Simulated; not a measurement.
# K2F6Co2, a composed functional: a self-consistent calculation at fixed positions

Program: an electronic-structure code (development build), plane waves with its own PAW datasets. The cell matches entry 2310428 of the Crystallography Open Database, at 0.976 times its volume per atom.

## Input

Lengths are in Å, energies in eV and positions fractional. Keys for the starting density, mixing and convergence are left out.

```yaml
crystal:
  lattice:
    - [4.037974, 4.037974, 0.0]
    - [0.0, 4.037974, 4.037974]
    - [4.037974, 0.0, 4.037974]
  atoms:
    - { symbol: K, position: [0.0, 0.0, 0.0], spin: 0.0 }
    - { symbol: K, position: [0.5, 0.5, 0.5], spin: 0.0 }
    - { symbol: F, position: [0.0, 0.5, 0.0], spin: 0.0 }
    - { symbol: F, position: [0.5, 0.0, 0.5], spin: 0.0 }
    - { symbol: F, position: [0.0, 0.0, 0.5], spin: 0.0 }
    - { symbol: F, position: [0.5, 0.5, 0.0], spin: 0.0 }
    - { symbol: F, position: [0.0, 0.5, 0.5], spin: 0.0 }
    - { symbol: F, position: [0.5, 0.0, 0.0], spin: 0.0 }
    - { symbol: Co, position: [0.25, 0.25, 0.25], spin: 3.0 }
    - { symbol: Co, position: [0.75, 0.75, 0.75], spin: -3.0 }
kpoints:
  mp_grid: { grid: [4, 4, 4], shift: [0.0, 0.0, 0.0] }
magnetization:
  spin_polarized: true
scf:
  occupations: { method: fermi_dirac, width: 0.0159 }
hamiltonian:
  pseudopotentials: { kind: paw }
  xc: { exchange: r2scan, correlation: pbe }
basis:
  ecutwfc: 500
```

## Result

- Free energy: -18214.7557 eV per cell, -1821.4756 eV per atom (its zero depends on the PAW datasets)
- Energy extrapolated to zero smearing: -18214.7557 eV per cell
- Valence electrons: 94
- k-points at the start of the run: 36 (the crystal's symmetry wasn't imposed)
- Spin: collinear
- Total spin moment of the cell: about 0.0 μB

Electrons near each atom are the smooth valence density's integral over a sphere (radii in Å: K 1.40, F 0.96, Co 1.39). The spheres may overlap, only waves up to 11 Å⁻¹ are summed, and the values aren't ionic charges. The spin moments are the program's own, from other spheres that don't overlap.

| Atom | Electrons | Spin moment, μB |
|---|---|---|
| K 1 | 7.78 | 0.00 |
| K 2 | 7.78 | 0.00 |
| F 3 | 6.79 | 0.00 |
| F 4 | 6.79 | 0.00 |
| F 5 | 6.79 | 0.00 |
| F 6 | 6.79 | 0.00 |
| F 7 | 6.79 | 0.00 |
| F 8 | 6.79 | 0.00 |
| Co 9 | 16.49 | 2.59 |
| Co 10 | 16.49 | -2.59 |

Long-wave Fourier components of the smooth valence density, as its integral over the cell times exp(-iG·r), in electrons:

| h k l | d, Å | Re | Im |
|---|---|---|---|
| 0 1 1 | 4.038 | -27.8 | 0.00 |
| 1 0 1 | 4.038 | -27.8 | 0.00 |
| 1 1 0 | 4.038 | -27.8 | 0.00 |
| 0 1 -1 | 2.855 | 23.1 | 0.00 |
| 1 0 -1 | 2.855 | 23.1 | 0.00 |
| 1 1 2 | 2.855 | 23.0 | 0.00 |
| 1 2 1 | 2.855 | 23.1 | 0.00 |
| 1 -1 0 | 2.855 | 23.2 | 0.00 |
| 2 1 1 | 2.855 | 23.1 | 0.00 |
| 0 1 2 | 2.435 | 0.00 | 0.04 |
| 0 2 1 | 2.435 | 0.00 | -0.03 |
| 1 0 2 | 2.435 | 0.00 | -0.04 |
| 1 2 0 | 2.435 | 0.00 | -0.07 |
| 1 2 2 | 2.435 | 0.00 | 0.04 |

This state isn't known to be the ground state.
